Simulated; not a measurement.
# Se2Mn2, LDA +U with spin-orbit coupling: a self-consistent calculation at fixed positions

Program: an electronic-structure code (development build), plane waves with its own PAW datasets. The cell matches entry 1541251 of the Crystallography Open Database, at 0.996 times its volume per atom.

## Input

Lengths are in Å, energies in eV and positions fractional. Keys for the starting density, mixing and convergence are left out.

```yaml
crystal:
  lattice:
    - [2.74047699, 2.74047699, 5.48095397]
    - [5.48095397, 2.74047699, 2.74047699]
    - [2.74047699, 5.48095397, 2.74047699]
  atoms:
    - { symbol: Se, position: [0.25, 0.25, 0.25] }
    - { symbol: Se, position: [0.75, 0.75, 0.75] }
    - { symbol: Mn, position: [0.0, 0.0, 0.0], spin: 4.5, spin_axis: [-0.24327, -0.60507, -0.7581] }
    - { symbol: Mn, position: [0.5, 0.5, 0.5], spin: 4.5, spin_axis: [-0.24327, -0.60507, -0.7581] }
kpoints:
  mp_grid: { grid: [5, 5, 5], shift: [0.0, 0.0, 0.0] }
magnetization:
  noncollinear: true
  spin_orbit: true
scf:
  occupations: { method: fermi_dirac }
hamiltonian:
  pseudopotentials: { kind: paw_fr }
  xc: lda
  hubbard:
    projectors: all-electron-ortho-atomic
    sites: [{ species: Mn, l: d, u_eff: 4.91 }]
basis:
  ecutwfc: 420
```

## Result

- Free energy: -18447.6982 eV per cell, -4611.9246 eV per atom (its zero depends on the PAW datasets)
- Energy extrapolated to zero smearing: -18447.6982 eV per cell
- Valence electrons: 62
- k-points at the start of the run: 125 (the crystal's symmetry wasn't imposed)
- Spin: spinor wavefunctions
- Total spin moment of the cell: about (0.0, 0.0, 0.0) μB

Electrons near each atom are the smooth valence density's integral over a sphere (radii in Å: Se 1.40, Mn 1.40). The spheres may overlap, only waves up to 11 Å⁻¹ are summed, and the values aren't ionic charges. The spin moments are the program's own, under a smooth weight round each atom that overlaps its neighbours', so an atom can show some of a neighbour's spin and they needn't add up to the total.

| Atom | Electrons | Spin moment (x, y, z), μB |
|---|---|---|
| Se 1 | 15.17 | 0.00, 0.00, 0.00 |
| Se 2 | 15.17 | 0.00, 0.00, 0.00 |
| Mn 3 | 13.80 | 1.79, -3.37, 1.75 |
| Mn 4 | 13.80 | -1.78, 3.36, -1.78 |

Eigenvalues of the Hubbard occupation matrices (spin and orbital together):

- Mn 3 3d: 0.02 0.02 0.02 0.11 0.11 0.99 0.99 1.00 1.00 1.00
- Mn 4 3d: 0.02 0.02 0.02 0.11 0.11 0.99 0.99 1.00 1.00 1.00

Long-wave Fourier components of the smooth valence density, as its integral over the cell times exp(-iG·r), in electrons:

| h k l | d, Å | Re | Im |
|---|---|---|---|
| 2 2 2 | 3.164 | -1.46 | 0.00 |
| 1 0 1 | 3.164 | -1.46 | 0.00 |
| 0 1 1 | 3.164 | -1.46 | 0.00 |
| 1 1 0 | 3.164 | -1.46 | 0.00 |
| 1 1 2 | 2.740 | 39.9 | 0.00 |
| 1 2 1 | 2.740 | 39.9 | 0.00 |
| 2 1 1 | 2.740 | 39.9 | 0.00 |
| 3 2 3 | 1.938 | 29.7 | 0.00 |
| 2 3 3 | 1.938 | 29.7 | 0.00 |
| 3 3 2 | 1.938 | 29.7 | 0.00 |
| 0 1 -1 | 1.938 | 29.7 | 0.00 |
| 1 0 -1 | 1.938 | 29.7 | 0.00 |
| 1 -1 0 | 1.938 | 29.7 | 0.00 |
| 3 3 4 | 1.653 | -0.40 | 0.00 |

This state isn't known to be the ground state.
